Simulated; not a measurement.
# O6Ti2La2, r2SCAN: a self-consistent calculation at fixed positions

Program: an electronic-structure code (development build), plane waves with its own PAW datasets. The cell matches entry 4124868 of the Crystallography Open Database, at 0.966 times its volume per atom.

## Input

Lengths are in Å, energies in eV and positions fractional. Keys for the starting density, mixing and convergence are left out.

```yaml
crystal:
  lattice:
    - [3.8743308, 0.0, 0.0]
    - [0.0, 3.8743308, 0.0]
    - [0.0, 0.0, 7.7486616]
  atoms:
    - { symbol: O, position: [0.5, 0.5, 0.0], spin: 0.0 }
    - { symbol: O, position: [0.5, 0.5, 0.5], spin: 0.0 }
    - { symbol: O, position: [0.0, 0.5, 0.25], spin: 0.0 }
    - { symbol: O, position: [0.0, 0.5, 0.75], spin: 0.0 }
    - { symbol: O, position: [0.5, 0.0, 0.25], spin: 0.0 }
    - { symbol: O, position: [0.5, 0.0, 0.75], spin: 0.0 }
    - { symbol: Ti, position: [0.5, 0.5, 0.25], spin: 1.0 }
    - { symbol: Ti, position: [0.5, 0.5, 0.75], spin: -1.0 }
    - { symbol: La, position: [0.0, 0.0, 0.0], spin: 0.0 }
    - { symbol: La, position: [0.0, 0.0, 0.5], spin: 0.0 }
kpoints:
  mp_grid: { grid: [5, 5, 3], shift: [0.5, 0.5, 0.5] }
magnetization:
  spin_polarized: true
scf:
  occupations: { method: fermi_dirac }
hamiltonian:
  pseudopotentials: { kind: paw }
  xc: r2scan
basis:
  ecutwfc: 500
```

## Result

- Free energy: -20968.7604 eV per cell, -2096.8760 eV per atom (its zero depends on the PAW datasets)
- Energy extrapolated to zero smearing: -20968.7111 eV per cell
- Valence electrons: 82
- k-points at the start of the run: 12
- Spin: collinear, with every site's spin moment under 0.01 μB

Electrons near each atom are the smooth valence density's integral over a sphere (radii in Å: O 0.95, Ti 1.40, La 1.40). The spheres may overlap, only waves up to 11 Å⁻¹ are summed, and the values aren't ionic charges.

| Atom | Electrons |
|---|---|
| O 1 | 5.81 |
| O 2 | 5.81 |
| O 3 | 5.81 |
| O 4 | 5.81 |
| O 5 | 5.81 |
| O 6 | 5.81 |
| Ti 7 | 12.39 |
| Ti 8 | 12.39 |
| La 9 | 8.15 |
| La 10 | 8.15 |

Long-wave Fourier components of the smooth valence density, as its integral over the cell times exp(-iG·r), in electrons:

| h k l | d, Å | Re | Im |
|---|---|---|---|
| 0 0 2 | 3.874 | -16.1 | 0.00 |
| 0 1 0 | 3.874 | -16.1 | 0.00 |
| 1 0 0 | 3.874 | -16.1 | 0.00 |
| 0 1 2 | 2.740 | 11.7 | 0.00 |
| 0 1 -2 | 2.740 | 11.7 | 0.00 |
| 1 0 2 | 2.740 | 11.7 | 0.00 |
| 1 0 -2 | 2.740 | 11.7 | 0.00 |
| 1 1 0 | 2.740 | 11.7 | 0.00 |
| 1 -1 0 | 2.740 | 11.7 | 0.00 |
| 1 1 2 | 2.237 | 14.4 | 0.00 |
| 1 1 -2 | 2.237 | 14.4 | 0.00 |
| 1 -1 2 | 2.237 | 14.4 | 0.00 |
| 1 -1 -2 | 2.237 | 14.4 | 0.00 |
| 0 0 4 | 1.937 | 29.2 | 0.00 |

This state isn't known to be the ground state.
